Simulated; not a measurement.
# Sn2Lu2Au2, PBE0: a self-consistent calculation at fixed positions

Program: an electronic-structure code (development build), plane waves with its own PAW datasets. The cell is strained, with displaced atoms. It was generated, and needn't be a real material.

## Input

Lengths are in Å, energies in eV and positions fractional. Keys for the starting density, mixing and convergence are left out.

```yaml
crystal:
  lattice:
    - [-3.343428, 6.508481, 3.232247]
    - [3.278289, -0.031867, 3.230843]
    - [3.337765, 3.29708, -0.091343]
  atoms:
    - { symbol: Sn, position: [0.988364, 0.963203, 0.056045] }
    - { symbol: Sn, position: [0.490113, 0.502671, 0.011449] }
    - { symbol: Lu, position: [0.26432, 0.719197, 0.525434] }
    - { symbol: Lu, position: [0.721963, 0.222628, 0.550942] }
    - { symbol: Au, position: [0.125831, 0.413891, 0.227428] }
    - { symbol: Au, position: [0.638784, 0.891116, 0.257883] }
kpoints:
  mp_grid: { grid: [1, 3, 3], shift: [0, 0, 0] }
magnetization:
  spin_polarized: false
scf:
  occupations: { method: fermi_dirac }
hamiltonian:
  pseudopotentials: { kind: paw }
  xc: pbe0
basis:
  ecutwfc: 420
```

## Result

The hybrid ran on the mesh above. Its free energy and density were then corrected to a 3×5×5 mesh, by adding the change that a PBE run showed between the two meshes.

- Free energy: -67818.3018 eV per cell, -11303.0503 eV per atom (its zero depends on the PAW datasets)
- Valence electrons: 116
- k-points at the start of the run: 5
- Spin: not polarised

Electrons near each atom are the smooth valence density's integral over a sphere (radii in Å: Sn 1.40, Lu 1.40, Au 1.40). The spheres may overlap, only waves up to 11 Å⁻¹ are summed, and the values aren't ionic charges.

| Atom | Electrons |
|---|---|
| Sn 1 | 12.35 |
| Sn 2 | 12.39 |
| Lu 3 | 22.85 |
| Lu 4 | 22.89 |
| Au 5 | 18.09 |
| Au 6 | 18.18 |

Long-wave Fourier components of the smooth valence density, as the integral over the cell of the density times exp(-iG·r), in electrons:

| h k l | d, Å | Re | Im |
|---|---|---|---|
| 1 0 0 | 7.587 | -5.05 | 0.82 |
| 1 0 1 | 4.011 | 4.41 | -5.84 |
| 0 1 1 | 3.966 | 2.96 | -0.95 |
| 0 1 0 | 3.953 | -1.88 | 4.04 |
| 0 0 1 | 3.885 | -17.2 | -23.0 |
| 1 -1 0 | 3.793 | -22.0 | 32.1 |
| 2 0 0 | 3.793 | -20.3 | -28.3 |
| 1 1 1 | 3.744 | -14.2 | 27.0 |
| 1 -1 -1 | 3.323 | 27.2 | 4.50 |
| 2 0 1 | 3.283 | 27.5 | -5.60 |
| 1 1 0 | 3.275 | 27.4 | 16.5 |
| 1 0 -1 | 3.085 | 7.26 | 3.29 |
| 2 -1 0 | 3.019 | 6.70 | -0.46 |
| 2 1 1 | 2.963 | 4.63 | 2.09 |

This state isn't known to be the ground state.
